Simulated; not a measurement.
# O3Cr, revPBE with spin-orbit coupling: a self-consistent calculation at fixed positions

Program: an electronic-structure code (development build), plane waves with its own PAW datasets. The cell is a crystal's, with a point defect. It was generated, and needn't be a real material.

## Input

Lengths are in Å, energies in eV and positions fractional. Keys for the starting density, mixing and convergence are left out.

```yaml
crystal:
  lattice:
    - [3.800238, -0.075064, 0.009252]
    - [-0.075064, 3.831598, -0.001373]
    - [0.009252, -0.001373, 3.818987]
  atoms:
    - { symbol: O, position: [0.462655, 0.490121, 0.947465] }
    - { symbol: O, position: [0.991346, 0.459706, 0.507748] }
    - { symbol: O, position: [0.487047, 0.960678, 0.495572] }
    - { symbol: Cr, position: [0.52473, 0.550465, 0.516101], spin: 3, spin_axis: [0.00242, -0.00036, 1.0] }
kpoints:
  mp_grid: { grid: [5, 5, 5], shift: [0.0, 0.5, 0.5] }
magnetization:
  noncollinear: true
  spin_orbit: true
scf:
  occupations: { method: methfessel_paxton, width: 0.0918 }
hamiltonian:
  pseudopotentials: { kind: paw_fr }
  xc: revpbe
basis:
  ecutwfc: 420
```

## Result

- Free energy: -5085.2015 eV per cell, -1271.3004 eV per atom (its zero depends on the PAW datasets)
- Energy extrapolated to zero smearing: -5085.2015 eV per cell
- Valence electrons: 32
- k-points at the start of the run: 125
- Spin: spinor wavefunctions, with every site's spin moment under 0.01 μB

Electrons near each atom are the smooth valence density's integral over a sphere (radii in Å: O 0.95, Cr 1.40). The spheres may overlap, only waves up to 11 Å⁻¹ are summed, and the values aren't ionic charges.

| Atom | Electrons |
|---|---|
| O 1 | 5.60 |
| O 2 | 5.55 |
| O 3 | 5.68 |
| Cr 4 | 15.51 |

Long-wave Fourier components of the smooth valence density, as its integral over the cell times exp(-iG·r), in electrons:

| h k l | d, Å | Re | Im |
|---|---|---|---|
| 0 1 0 | 3.829 | -14.9 | 2.96 |
| 0 0 1 | 3.819 | -15.5 | 2.84 |
| 1 0 0 | 3.798 | -14.9 | 0.36 |
| 1 -1 0 | 2.751 | 4.39 | 3.65 |
| 0 1 -1 | 2.705 | 4.29 | -0.43 |
| 0 1 1 | 2.703 | 4.10 | -5.45 |
| 1 0 1 | 2.700 | 4.70 | -4.05 |
| 1 0 -1 | 2.687 | 4.36 | -0.24 |
| 1 1 0 | 2.645 | 3.68 | -5.28 |
| 1 -1 1 | 2.236 | 2.40 | -0.08 |
| 1 -1 -1 | 2.228 | 3.01 | -3.71 |
| 1 1 1 | 2.178 | 3.02 | 7.98 |
| 1 1 -1 | 2.171 | 2.93 | 4.62 |
| 0 2 0 | 1.915 | 12.6 | -0.64 |

This state isn't known to be the ground state.
